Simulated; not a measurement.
# Pd3Eu3Pb3, PBE: a self-consistent calculation at fixed positions

Program: an electronic-structure code (development build), plane waves with its own PAW datasets. The cell is a known structure type with other elements put in, at an estimated volume. It was generated, and needn't be a real material.

## Input

Lengths are in Å, energies in eV and positions fractional. Keys for the starting density, mixing and convergence are left out.

```yaml
crystal:
  lattice:
    - [8.168734, 0.0, 0.0]
    - [-4.084367, 7.074332, 0.0]
    - [0.0, 0.0, 4.043237]
  atoms:
    - { symbol: Pd, position: [0.3333, 0.6667, 0.0] }
    - { symbol: Pd, position: [0.6667, 0.3333, 0.0] }
    - { symbol: Eu, position: [0.605, 0.0, 0.5] }
    - { symbol: Eu, position: [0.395, 0.395, 0.5] }
    - { symbol: Eu, position: [0.0, 0.605, 0.5] }
    - { symbol: Pb, position: [0.26, 0.0, 0.0] }
    - { symbol: Pb, position: [0.74, 0.74, 0.0] }
    - { symbol: Pb, position: [0.0, 0.26, 0.0] }
    - { symbol: Pd, position: [0.0, 0.0, 0.5] }
kpoints:
  mp_grid: { grid: [3, 3, 5], shift: [0.0, 0.0, 0.0] }
magnetization:
  spin_polarized: false
scf:
  occupations: { method: fermi_dirac }
  lower_state_search: "off"
hamiltonian:
  pseudopotentials: { kind: paw }
  xc: pbe
basis:
  ecutwfc: 420
```

## Result

- Free energy: -82923.2404 eV per cell, -9213.6934 eV per atom (its zero depends on the PAW datasets)
- Energy extrapolated to zero smearing: -82921.8897 eV per cell
- Valence electrons: 147
- k-points at the start of the run: 12
- Spin: not polarised

Electrons near each atom are the smooth valence density's integral over a sphere (radii in Å: Pd 1.40, Eu 1.40, Pb 1.40). The spheres may overlap, only waves up to 11 Å⁻¹ are summed, and the values aren't ionic charges.

| Atom | Electrons |
|---|---|
| Pd 1 | 17.18 |
| Pd 2 | 17.18 |
| Eu 3 | 14.68 |
| Eu 4 | 14.69 |
| Eu 5 | 14.68 |
| Pb 6 | 12.07 |
| Pb 7 | 12.07 |
| Pb 8 | 12.07 |
| Pd 9 | 17.26 |

Long-wave Fourier components of the smooth valence density, as the integral over the cell of the density times exp(-iG·r), in electrons:

| h k l | d, Å | Re | Im |
|---|---|---|---|
| 1 0 0 | 7.074 | 2.08 | 0.00 |
| 0 1 0 | 7.074 | 2.08 | 0.00 |
| 1 -1 0 | 7.074 | 2.06 | 0.00 |
| 1 1 0 | 4.084 | 15.5 | 5.80 |
| 1 -2 0 | 4.084 | 15.5 | 5.80 |
| 2 -1 0 | 4.084 | 15.5 | -5.80 |
| 0 0 1 | 4.043 | 7.26 | 0.00 |
| 2 0 0 | 3.537 | 7.72 | 0.00 |
| 0 2 0 | 3.537 | 7.72 | 0.00 |
| 2 -2 0 | 3.537 | 7.75 | 0.00 |
| 0 1 1 | 3.510 | -12.2 | 0.00 |
| 0 1 -1 | 3.510 | -12.2 | 0.00 |
| 1 0 1 | 3.510 | -12.2 | 0.00 |
| 1 0 -1 | 3.510 | -12.2 | 0.00 |

This state isn't known to be the ground state. Spin polarisation was switched off, and a magnetic state may lie much lower.
